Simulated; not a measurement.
# NiMn, a composed functional: a self-consistent calculation at fixed positions

Program: an electronic-structure code (development build), plane waves with its own PAW datasets. The cell matches entry 1523523 of the Crystallography Open Database, at 0.988 times its volume per atom.

## Input

Lengths are in Å, energies in eV and positions fractional. Keys for the starting density, mixing and convergence are left out.

```yaml
crystal:
  lattice:
    - [2.967821, 0.0, 0.0]
    - [0.0, 2.967821, 0.0]
    - [0.0, 0.0, 2.967821]
  atoms:
    - { symbol: Ni, position: [0.5, 0.5, 0.5] }
    - { symbol: Mn, position: [0.0, 0.0, 0.0] }
kpoints:
  mp_grid: { grid: [6, 6, 6], shift: [0.0, 0.0, 0.0] }
magnetization:
  spin_polarized: false
scf:
  occupations: { method: tetrahedron }
  lower_state_search: "off"
hamiltonian:
  pseudopotentials: { kind: paw }
  xc: { exchange: r2scan, correlation: pbe }
basis:
  ecutwfc: 500
```

## Result

- Free energy: -9746.1019 eV per cell, -4873.0510 eV per atom (its zero depends on the PAW datasets)
- Valence electrons: 33
- k-points at the start of the run: 20
- Spin: not polarised

Electrons near each atom are the smooth valence density's integral over a sphere (radii in Å: Ni 1.38, Mn 1.40). The spheres may overlap, only waves up to 11 Å⁻¹ are summed, and the values aren't ionic charges.

| Atom | Electrons |
|---|---|
| Ni 1 | 17.68 |
| Mn 2 | 14.56 |

Long-wave Fourier components of the smooth valence density, as its integral over the cell times exp(-iG·r), in electrons:

| h k l | d, Å | Re | Im |
|---|---|---|---|
| 0 0 1 | 2.968 | -3.25 | 0.00 |
| 0 1 0 | 2.968 | -3.25 | 0.00 |
| 1 0 0 | 2.968 | -3.25 | 0.00 |
| 0 1 1 | 2.099 | 18.7 | 0.00 |
| 0 1 -1 | 2.099 | 18.7 | 0.00 |
| 1 0 1 | 2.099 | 18.7 | 0.00 |
| 1 0 -1 | 2.099 | 18.7 | 0.00 |
| 1 1 0 | 2.099 | 18.7 | 0.00 |
| 1 -1 0 | 2.099 | 18.7 | 0.00 |
| 1 1 1 | 1.714 | -2.81 | 0.00 |
| 1 1 -1 | 1.714 | -2.81 | 0.00 |
| 1 -1 1 | 1.714 | -2.81 | 0.00 |
| 1 -1 -1 | 1.714 | -2.81 | 0.00 |
| 0 0 2 | 1.484 | 12.9 | 0.00 |

This state isn't known to be the ground state.
